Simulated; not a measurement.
# KBr, PBE: a self-consistent calculation at fixed positions

Program: an electronic-structure code (development build), plane waves with its own PAW datasets. The cell is a known structure type with other elements put in, at an estimated volume. It was generated, and needn't be a real material.

## Input

Lengths are in Å, energies in eV and positions fractional. Keys for the starting density, mixing and convergence are left out.

```yaml
crystal:
  lattice:
    - [0.0, 3.327652, 3.327652]
    - [3.327652, 0.0, 3.327652]
    - [3.327652, 3.327652, 0.0]
  atoms:
    - { symbol: K, position: [0.0, 0.0, 0.0] }
    - { symbol: Br, position: [0.5, 0.5, 0.5] }
kpoints:
  mp_grid: { grid: [5, 5, 5], shift: [0.0, 0.0, 0.0] }
magnetization:
  spin_polarized: false
scf:
  occupations: { method: fermi_dirac }
  lower_state_search: "off"
hamiltonian:
  pseudopotentials: { kind: paw }
  xc: pbe
basis:
  ecutwfc: 420
```

## Result

- Free energy: -4324.5024 eV per cell, -2162.2512 eV per atom (its zero depends on the PAW datasets)
- Energy extrapolated to zero smearing: -4324.5024 eV per cell
- Valence electrons: 16
- k-points at the start of the run: 10
- Spin: not polarised

Electrons near each atom are the smooth valence density's integral over a sphere (radii in Å: K 1.40, Br 1.40). The spheres may overlap, only waves up to 11 Å⁻¹ are summed, and the values aren't ionic charges.

| Atom | Electrons |
|---|---|
| K 1 | 7.82 |
| Br 2 | 6.10 |

Long-wave Fourier components of the smooth valence density, as its integral over the cell times exp(-iG·r), in electrons:

| h k l | d, Å | Re | Im |
|---|---|---|---|
| 0 0 1 | 3.842 | 1.87 | 0.00 |
| 0 1 0 | 3.842 | 1.87 | 0.00 |
| 1 0 0 | 3.842 | 1.87 | 0.00 |
| 1 1 1 | 3.842 | 1.87 | 0.00 |
| 0 1 1 | 3.328 | 8.98 | 0.00 |
| 1 0 1 | 3.328 | 8.98 | 0.00 |
| 1 1 0 | 3.328 | 8.98 | 0.00 |
| 1 2 1 | 2.353 | 5.37 | 0.00 |
| 2 1 1 | 2.353 | 5.37 | 0.00 |
| 0 1 -1 | 2.353 | 5.37 | 0.00 |
| 1 0 -1 | 2.353 | 5.37 | 0.00 |
| 1 1 2 | 2.353 | 5.37 | 0.00 |
| 1 -1 0 | 2.353 | 5.37 | 0.00 |
| 0 1 2 | 2.007 | 2.24 | 0.00 |

This state isn't known to be the ground state.
